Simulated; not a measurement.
# Rb3Zn2F7, PBE: a self-consistent calculation at fixed positions

Program: an electronic-structure code (development build), plane waves with its own PAW datasets. The cell is a known structure type with other elements put in, then strained and with its atoms displaced. It was generated, and needn't be a real material.

## Input

Lengths are in Å, energies in eV and positions fractional. Keys for the starting density, mixing and convergence are left out.

```yaml
crystal:
  lattice:
    - [0.035396, 4.079944, -0.021286]
    - [4.063344, 0.035396, -0.03465]
    - [2.139713, 2.113168, -10.522409]
  atoms:
    - { symbol: Rb, position: [0.323592, 0.303778, 0.363616] }
    - { symbol: Rb, position: [0.732156, 0.701119, 0.624018] }
    - { symbol: Rb, position: [0.506463, 0.474745, 0.988159] }
    - { symbol: Zn, position: [0.112846, 0.122717, 0.807952] }
    - { symbol: Zn, position: [0.878625, 0.887299, 0.197212] }
    - { symbol: F, position: [0.205278, 0.22012, 0.615677] }
    - { symbol: F, position: [0.805972, 0.757999, 0.390779] }
    - { symbol: F, position: [0.080658, 0.591508, 0.80943] }
    - { symbol: F, position: [0.58633, 0.109549, 0.81165] }
    - { symbol: F, position: [0.912789, 0.397533, 0.199004] }
    - { symbol: F, position: [0.411665, 0.912238, 0.194159] }
    - { symbol: F, position: [0.995624, 0.01662, 0.996154] }
kpoints:
  mp_grid: { grid: [5, 5, 2], shift: [0.0, 0.5, 0.0] }
magnetization:
  spin_polarized: false
scf:
  occupations: { method: fermi_dirac }
  lower_state_search: "off"
hamiltonian:
  pseudopotentials: { kind: paw }
  xc: pbe
basis:
  ecutwfc: 420
```

## Result

- Free energy: -22108.8951 eV per cell, -1842.4079 eV per atom (its zero depends on the PAW datasets)
- Energy extrapolated to zero smearing: -22108.8951 eV per cell
- Valence electrons: 100
- k-points at the start of the run: 26
- Spin: not polarised

Electrons near each atom are the smooth valence density's integral over a sphere (radii in Å: Rb 1.40, Zn 1.40, F 0.96). The spheres may overlap, only waves up to 11 Å⁻¹ are summed, and the values aren't ionic charges.

| Atom | Electrons |
|---|---|
| Rb 1 | 7.54 |
| Rb 2 | 7.53 |
| Rb 3 | 7.53 |
| Zn 4 | 11.79 |
| Zn 5 | 11.60 |
| F 6 | 6.71 |
| F 7 | 6.72 |
| F 8 | 6.75 |
| F 9 | 6.75 |
| F 10 | 6.74 |
| F 11 | 6.74 |
| F 12 | 6.74 |

Long-wave Fourier components of the smooth valence density, as its integral over the cell times exp(-iG·r), in electrons:

| h k l | d, Å | Re | Im |
|---|---|---|---|
| 0 0 1 | 10.493 | 10.8 | 0.23 |
| 0 0 2 | 5.246 | -21.2 | 2.57 |
| 1 0 1 | 4.012 | 16.0 | 0.89 |
| 0 1 1 | 4.001 | 19.1 | -3.35 |
| 1 0 0 | 3.997 | 15.4 | 1.34 |
| 0 1 0 | 3.976 | 12.4 | -2.87 |
| 1 0 2 | 3.540 | -3.14 | -0.20 |
| 0 1 2 | 3.539 | -2.42 | -1.21 |
| 1 0 -1 | 3.508 | -7.28 | -1.51 |
| 0 0 3 | 3.498 | -11.5 | 4.19 |
| 0 1 -1 | 3.487 | -5.47 | -2.01 |
| 0 1 3 | 2.944 | -11.2 | -0.16 |
| 1 0 3 | 2.940 | -10.9 | -0.35 |
| 1 0 -2 | 2.910 | -11.5 | 1.26 |

This state isn't known to be the ground state.
